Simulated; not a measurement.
# Ge4Ca2Be4, PBE: a self-consistent calculation at fixed positions

Program: an electronic-structure code (development build), plane waves with its own PAW datasets. The cell is strained, with displaced atoms. It was generated, and needn't be a real material.

## Input

Lengths are in Å, energies in eV and positions fractional. Keys for the starting density, mixing and convergence are left out.

```yaml
crystal:
  lattice:
    - [4.160277, 0.010188, -0.00858]
    - [0.010188, 4.124133, -0.00813]
    - [-0.021174, -0.020063, 10.237549]
  atoms:
    - { symbol: Ge, position: [0.23009, 0.177031, 0.380399] }
    - { symbol: Ge, position: [0.732853, 0.75832, 0.624463] }
    - { symbol: Ca, position: [0.274405, 0.267074, 0.745751] }
    - { symbol: Ca, position: [0.76216, 0.709429, 0.272974] }
    - { symbol: Be, position: [0.325569, 0.302154, 0.106704] }
    - { symbol: Be, position: [0.775366, 0.752319, 0.89538] }
    - { symbol: Ge, position: [0.757565, 0.249946, 0.9856] }
    - { symbol: Ge, position: [0.295126, 0.729046, 0.984604] }
    - { symbol: Be, position: [0.766875, 0.243956, 0.502652] }
    - { symbol: Be, position: [0.252359, 0.749873, 0.482685] }
kpoints:
  mp_grid: { grid: [4, 5, 2], shift: [0.0, 0.0, 0.0] }
magnetization:
  spin_polarized: false
scf:
  occupations: { method: fermi_dirac }
  lower_state_search: "off"
hamiltonian:
  pseudopotentials: { kind: paw }
  xc: pbe
basis:
  ecutwfc: 420
```

## Result

- Free energy: -21185.3054 eV per cell, -2118.5305 eV per atom (its zero depends on the PAW datasets)
- Energy extrapolated to zero smearing: -21185.2658 eV per cell
- Valence electrons: 84
- k-points at the start of the run: 22
- Spin: not polarised

Electrons near each atom are the smooth valence density's integral over a sphere (radii in Å: Ge 1.40, Ca 1.40, Be 1.31). The spheres may overlap, only waves up to 11 Å⁻¹ are summed, and the values aren't ionic charges.

| Atom | Electrons |
|---|---|
| Ge 1 | 13.13 |
| Ge 2 | 13.00 |
| Ca 3 | 8.46 |
| Ca 4 | 8.47 |
| Be 5 | 1.89 |
| Be 6 | 2.09 |
| Ge 7 | 13.13 |
| Ge 8 | 13.12 |
| Be 9 | 1.80 |
| Be 10 | 1.95 |

Long-wave Fourier components of the smooth valence density, as its integral over the cell times exp(-iG·r), in electrons:

| h k l | d, Å | Re | Im |
|---|---|---|---|
| 0 0 1 | 10.237 | 5.04 | 2.73 |
| 0 0 2 | 5.119 | 12.6 | 6.53 |
| 1 0 0 | 4.160 | -3.20 | 0.63 |
| 0 1 0 | 4.124 | 1.31 | 0.94 |
| 1 0 -1 | 3.860 | 0.12 | 3.15 |
| 1 0 1 | 3.849 | -6.25 | -3.24 |
| 0 1 -1 | 3.830 | -2.91 | 0.52 |
| 0 1 1 | 3.820 | -7.95 | -3.29 |
| 0 0 3 | 3.413 | 34.8 | 4.35 |
| 1 0 -2 | 3.235 | -18.8 | -2.49 |
| 1 0 2 | 3.222 | 15.3 | 2.56 |
| 0 1 -2 | 3.218 | -14.5 | -3.78 |
| 0 1 2 | 3.205 | 16.6 | 3.29 |
| 1 1 0 | 2.936 | -8.92 | -6.85 |

This state isn't known to be the ground state.
